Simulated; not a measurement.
# PbSe, PBE: a self-consistent calculation at fixed positions

Program: an electronic-structure code (development build), plane waves with its own PAW datasets. The cell is a known structure type with other elements put in, at an estimated volume. It was generated, and needn't be a real material.

## Input

Lengths are in Å, energies in eV and positions fractional. Keys for the starting density, mixing and convergence are left out.

```yaml
crystal:
  lattice:
    - [0.0, 3.003175, 3.003175]
    - [3.003175, 0.0, 3.003175]
    - [3.003175, 3.003175, 0.0]
  atoms:
    - { symbol: Pb, position: [0.0, 0.0, 0.0] }
    - { symbol: Se, position: [0.5, 0.5, 0.5] }
kpoints:
  mp_grid: { grid: [5, 5, 5], shift: [0.0, 0.0, 0.0] }
magnetization:
  spin_polarized: false
scf:
  occupations: { method: methfessel_paxton, width: 0.0832 }
  lower_state_search: "off"
hamiltonian:
  pseudopotentials: { kind: paw }
  xc: pbe
basis:
  ecutwfc: 420
```

## Result

- Free energy: -17376.5362 eV per cell, -8688.2681 eV per atom (its zero depends on the PAW datasets)
- Energy extrapolated to zero smearing: -17376.5362 eV per cell
- Valence electrons: 30
- k-points at the start of the run: 10
- Spin: not polarised

Electrons near each atom are the smooth valence density's integral over a sphere (radii in Å: Pb 1.40, Se 1.40). The spheres may overlap, only waves up to 11 Å⁻¹ are summed, and the values aren't ionic charges.

| Atom | Electrons |
|---|---|
| Pb 1 | 11.90 |
| Se 2 | 15.04 |

Long-wave Fourier components of the smooth valence density, as its integral over the cell times exp(-iG·r), in electrons:

| h k l | d, Å | Re | Im |
|---|---|---|---|
| 0 0 1 | 3.468 | -3.38 | 0.00 |
| 0 1 0 | 3.468 | -3.38 | 0.00 |
| 1 0 0 | 3.468 | -3.38 | 0.00 |
| 1 1 1 | 3.468 | -3.38 | 0.00 |
| 0 1 1 | 3.003 | 18.4 | 0.00 |
| 1 0 1 | 3.003 | 18.4 | 0.00 |
| 1 1 0 | 3.003 | 18.4 | 0.00 |
| 0 1 -1 | 2.124 | 13.0 | 0.00 |
| 1 0 -1 | 2.124 | 13.0 | 0.00 |
| 1 1 2 | 2.124 | 13.0 | 0.00 |
| 1 2 1 | 2.124 | 13.0 | 0.00 |
| 1 -1 0 | 2.124 | 13.0 | 0.00 |
| 2 1 1 | 2.124 | 13.0 | 0.00 |
| 0 1 2 | 1.811 | -3.43 | 0.00 |

This state isn't known to be the ground state.
